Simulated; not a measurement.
# Ta4As4Te4, r2SCAN: a self-consistent calculation at fixed positions

Program: an electronic-structure code (development build), plane waves with its own PAW datasets. The cell is a known structure type with other elements put in, at an estimated volume, with no exact symmetry. It was generated, and needn't be a real material.

## Input

Lengths are in Å, energies in eV and positions fractional. Keys for the starting density, mixing and convergence are left out.

```yaml
crystal:
  lattice:
    - [7.30772367, 0.02318194, -0.01943711]
    - [0.01235843, 3.88370579, -0.00132094]
    - [-0.02549583, -0.00325085, 9.57078683]
  atoms:
    - { symbol: Ta, position: [0.250599, 0.229475, 0.346337] }
    - { symbol: Ta, position: [0.26201, 0.76103, 0.843671] }
    - { symbol: Ta, position: [0.704345, 0.216038, 0.148302] }
    - { symbol: Ta, position: [0.771542, 0.755709, 0.644309] }
    - { symbol: As, position: [0.126278, 0.278957, 0.030464] }
    - { symbol: As, position: [0.393298, 0.730909, 0.554694] }
    - { symbol: As, position: [0.569796, 0.284818, 0.460453] }
    - { symbol: As, position: [0.885551, 0.797732, 0.956873] }
    - { symbol: Te, position: [0.113636, 0.253315, 0.645299] }
    - { symbol: Te, position: [0.427269, 0.819134, 0.159888] }
    - { symbol: Te, position: [0.598682, 0.342709, 0.848907] }
    - { symbol: Te, position: [0.934533, 0.781995, 0.314866] }
kpoints:
  mp_grid: { grid: [3, 5, 2], shift: [0.0, 0.0, 0.0] }
magnetization:
  spin_polarized: false
scf:
  occupations: { method: gaussian, width: 0.0316 }
  lower_state_search: "off"
hamiltonian:
  pseudopotentials: { kind: paw }
  xc: r2scan
basis:
  ecutwfc: 500
```

## Result

- Free energy: -87210.8632 eV per cell, -7267.5719 eV per atom (its zero depends on the PAW datasets)
- Energy extrapolated to zero smearing: -87210.8599 eV per cell
- Valence electrons: 176
- k-points at the start of the run: 16
- Spin: not polarised

Electrons near each atom are the smooth valence density's integral over a sphere (radii in Å: Ta 1.40, As 1.40, Te 1.40). The spheres may overlap, only waves up to 11 Å⁻¹ are summed, and the values aren't ionic charges.

| Atom | Electrons |
|---|---|
| Ta 1 | 11.04 |
| Ta 2 | 10.94 |
| Ta 3 | 11.06 |
| Ta 4 | 10.83 |
| As 5 | 14.03 |
| As 6 | 14.25 |
| As 7 | 14.25 |
| As 8 | 14.03 |
| Te 9 | 14.18 |
| Te 10 | 14.32 |
| Te 11 | 14.16 |
| Te 12 | 14.15 |

Long-wave Fourier components of the smooth valence density, as its integral over the cell times exp(-iG·r), in electrons:

| h k l | d, Å | Re | Im |
|---|---|---|---|
| 0 0 1 | 9.571 | 1.77 | -0.07 |
| 1 0 0 | 7.308 | -6.38 | -5.64 |
| 1 0 -1 | 5.823 | 12.3 | 4.59 |
| 1 0 1 | 5.793 | 13.4 | 7.03 |
| 0 0 2 | 4.785 | 9.73 | -3.28 |
| 1 0 -2 | 4.013 | 1.15 | -4.40 |
| 1 0 2 | 3.994 | -6.40 | 0.83 |
| 0 1 0 | 3.884 | 1.82 | 0.65 |
| 2 0 0 | 3.654 | 0.14 | -3.27 |
| 0 1 -1 | 3.599 | 6.44 | 12.5 |
| 0 1 1 | 3.598 | 0.81 | -9.64 |
| 1 1 0 | 3.438 | 0.91 | 3.50 |
| 1 -1 0 | 3.420 | 11.4 | -4.77 |
| 2 0 -1 | 3.420 | -19.3 | 5.75 |

This state isn't known to be the ground state.
